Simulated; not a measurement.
# GaSe2, r2SCAN: a self-consistent calculation at fixed positions

Program: an electronic-structure code (development build), plane waves with its own PAW datasets. The cell is a known structure type with other elements put in, then strained and with its atoms displaced. It was generated, and needn't be a real material.

## Input

Lengths are in Å, energies in eV and positions fractional. Keys for the starting density, mixing and convergence are left out.

```yaml
crystal:
  lattice:
    - [3.54406, -0.003046, 0.000459]
    - [-1.774668, 3.075171, -0.002358]
    - [0.000701, -0.003753, 5.415607]
  atoms:
    - { symbol: Ga, position: [0.990078, 0.940053, 0.019076] }
    - { symbol: Se, position: [0.690951, 0.310748, 0.269605] }
    - { symbol: Se, position: [0.354784, 0.622326, 0.726787] }
kpoints:
  mp_grid: { grid: [6, 6, 4], shift: [0.5, 0.0, 0.5] }
magnetization:
  spin_polarized: false
scf:
  occupations: { method: cold, width: 0.1553 }
  lower_state_search: "off"
hamiltonian:
  pseudopotentials: { kind: paw }
  xc: r2scan
basis:
  ecutwfc: 500
```

## Result

- Free energy: -14747.0352 eV per cell, -4915.6784 eV per atom (its zero depends on the PAW datasets)
- Energy extrapolated to zero smearing: -14747.0345 eV per cell
- Valence electrons: 45
- k-points at the start of the run: 72
- Spin: not polarised

Electrons near each atom are the smooth valence density's integral over a sphere (radii in Å: Ga 1.40, Se 1.40). The spheres may overlap, only waves up to 11 Å⁻¹ are summed, and the values aren't ionic charges.

| Atom | Electrons |
|---|---|
| Ga 1 | 12.25 |
| Se 2 | 15.12 |
| Se 3 | 15.01 |

Long-wave Fourier components of the smooth valence density, as its integral over the cell times exp(-iG·r), in electrons:

| h k l | d, Å | Re | Im |
|---|---|---|---|
| 0 0 1 | 5.416 | 7.48 | -1.38 |
| 0 1 0 | 3.074 | -3.54 | 0.78 |
| 1 -1 0 | 3.073 | -0.57 | 0.58 |
| 1 0 0 | 3.068 | -1.60 | 2.15 |
| 0 0 2 | 2.708 | -11.3 | -2.48 |
| 0 1 -1 | 2.675 | 25.1 | 7.60 |
| 1 -1 1 | 2.674 | -7.98 | 2.03 |
| 0 1 1 | 2.671 | -6.50 | -1.14 |
| 1 -1 -1 | 2.671 | 26.0 | -8.42 |
| 1 0 -1 | 2.670 | -7.49 | 4.02 |
| 1 0 1 | 2.669 | 26.9 | -2.93 |
| 0 1 -2 | 2.033 | 10.7 | 5.04 |
| 1 -1 2 | 2.032 | 15.9 | -7.11 |
| 1 0 -2 | 2.031 | 17.6 | 0.27 |

This state isn't known to be the ground state.
